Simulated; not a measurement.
# Ru2O4Ag2EuSi2, PBE: a self-consistent calculation at fixed positions

Program: an electronic-structure code (development build), plane waves with its own PAW datasets. The cell is a stack of two films. It was generated, and needn't be a real material.

## Input

Lengths are in Å, energies in eV and positions fractional. Keys for the starting density, mixing and convergence are left out.

```yaml
crystal:
  lattice:
    - [4.288803, 0.000103, 0.005188]
    - [0.000103, 4.287964, -0.001453]
    - [0.010687, -0.002994, 8.840124]
  atoms:
    - { symbol: Ru, position: [0.644705, 0.358155, 0.091744] }
    - { symbol: Ru, position: [0.191119, 0.827627, 0.268178] }
    - { symbol: O, position: [0.947159, 0.637694, 0.099701] }
    - { symbol: O, position: [0.8441, 0.175213, 0.290432] }
    - { symbol: O, position: [0.335966, 0.038428, 0.101029] }
    - { symbol: O, position: [0.440145, 0.507381, 0.307906] }
    - { symbol: Ag, position: [0.466336, 0.752285, 0.479982] }
    - { symbol: Ag, position: [0.960943, 0.209288, 0.497353] }
    - { symbol: Eu, position: [0.966511, 0.704993, 0.766948] }
    - { symbol: Si, position: [0.450643, 0.238849, 0.898469] }
    - { symbol: Si, position: [0.495014, 0.248851, 0.628311] }
kpoints:
  mp_grid: { grid: [4, 4, 2], shift: [0.5, 0.5, 0.5] }
magnetization:
  spin_polarized: false
scf:
  occupations: { method: fermi_dirac }
  lower_state_search: "off"
hamiltonian:
  pseudopotentials: { kind: paw }
  xc: pbe
basis:
  ecutwfc: 420
```

## Result

- Free energy: -39228.3751 eV per cell, -3566.2159 eV per atom (its zero depends on the PAW datasets)
- Energy extrapolated to zero smearing: -39227.8550 eV per cell
- Valence electrons: 119
- k-points at the start of the run: 16
- Spin: not polarised

Electrons near each atom are the smooth valence density's integral over a sphere (radii in Å: Ru 1.40, O 0.95, Ag 1.40, Eu 1.40, Si 1.40). The spheres may overlap, only waves up to 11 Å⁻¹ are summed, and the values aren't ionic charges.

| Atom | Electrons |
|---|---|
| Ru 1 | 16.11 |
| Ru 2 | 16.13 |
| O 3 | 5.72 |
| O 4 | 5.67 |
| O 5 | 5.77 |
| O 6 | 5.84 |
| Ag 7 | 18.84 |
| Ag 8 | 18.56 |
| Eu 9 | 14.69 |
| Si 10 | 4.23 |
| Si 11 | 3.63 |

Long-wave Fourier components of the smooth valence density, as its integral over the cell times exp(-iG·r), in electrons:

| h k l | d, Å | Re | Im |
|---|---|---|---|
| 0 0 1 | 8.840 | -17.1 | -23.3 |
| 0 0 2 | 4.420 | 6.50 | -5.63 |
| 1 0 0 | 4.289 | 4.99 | 0.39 |
| 0 1 0 | 4.288 | -2.30 | 7.53 |
| 1 0 1 | 3.862 | -10.0 | 16.3 |
| 0 1 -1 | 3.859 | -4.06 | -1.65 |
| 0 1 1 | 3.857 | -12.9 | -8.14 |
| 1 0 -1 | 3.855 | 4.65 | -4.83 |
| 1 0 2 | 3.082 | -7.21 | 9.98 |
| 0 1 -2 | 3.079 | 10.7 | -19.8 |
| 0 1 2 | 3.077 | -8.53 | -13.9 |
| 1 0 -2 | 3.074 | -20.2 | 5.45 |
| 1 1 0 | 3.032 | 24.6 | -14.2 |
| 1 -1 0 | 3.032 | -12.7 | -6.07 |

This state isn't known to be the ground state.
